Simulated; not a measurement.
# Br3PbCs, PBE: a self-consistent calculation at fixed positions

Program: an electronic-structure code (development build), plane waves with its own PAW datasets. The cell is strained, with displaced atoms. It was generated, and needn't be a real material.

## Input

Lengths are in Å, energies in eV and positions fractional. Keys for the starting density, mixing and convergence are left out.

```yaml
crystal:
  lattice:
    - [6.03786, 0.133713, 0.016618]
    - [0.133713, 5.734233, 0.180307]
    - [0.016618, 0.180307, 5.565602]
  atoms:
    - { symbol: Br, position: [0.985307, 0.510418, 0.507984] }
    - { symbol: Br, position: [0.497431, 0.077818, 0.51524] }
    - { symbol: Br, position: [0.559882, 0.440878, 0.008569] }
    - { symbol: Pb, position: [0.535243, 0.49996, 0.471048] }
    - { symbol: Cs, position: [0.010938, 0.034685, 0.004237] }
kpoints:
  mp_grid: { grid: [3, 3, 3], shift: [0.0, 0.5, 0.0] }
magnetization:
  spin_polarized: false
scf:
  occupations: { method: fermi_dirac }
  lower_state_search: "off"
hamiltonian:
  pseudopotentials: { kind: paw }
  xc: pbe
basis:
  ecutwfc: 420
```

## Result

- Free energy: -25932.0983 eV per cell, -5186.4197 eV per atom (its zero depends on the PAW datasets)
- Energy extrapolated to zero smearing: -25932.0983 eV per cell
- Valence electrons: 44
- k-points at the start of the run: 14
- Spin: not polarised

Electrons near each atom are the smooth valence density's integral over a sphere (radii in Å: Br 1.40, Pb 1.40, Cs 1.40). The spheres may overlap, only waves up to 11 Å⁻¹ are summed, and the values aren't ionic charges.

| Atom | Electrons |
|---|---|
| Br 1 | 6.10 |
| Br 2 | 6.22 |
| Br 3 | 6.17 |
| Pb 4 | 12.10 |
| Cs 5 | 6.68 |

Long-wave Fourier components of the smooth valence density, as its integral over the cell times exp(-iG·r), in electrons:

| h k l | d, Å | Re | Im |
|---|---|---|---|
| 1 0 0 | 6.033 | -10.1 | 4.63 |
| 0 1 0 | 5.721 | -11.0 | -5.63 |
| 0 0 1 | 5.557 | -10.3 | -1.67 |
| 1 1 0 | 4.248 | 10.2 | -1.65 |
| 0 1 1 | 4.119 | 10.6 | 1.07 |
| 1 0 1 | 4.095 | 10.3 | 0.49 |
| 1 0 -1 | 4.080 | 9.38 | -2.66 |
| 1 -1 0 | 4.061 | 9.03 | -7.14 |
| 0 1 -1 | 3.865 | 9.99 | -2.76 |
| 1 1 1 | 3.459 | 5.51 | -3.09 |
| 1 -1 -1 | 3.348 | 4.89 | 4.28 |
| 1 1 -1 | 3.297 | 5.84 | 1.49 |
| 1 -1 1 | 3.214 | 3.84 | -0.01 |
| 2 0 0 | 3.017 | 17.8 | -4.93 |

This state isn't known to be the ground state.
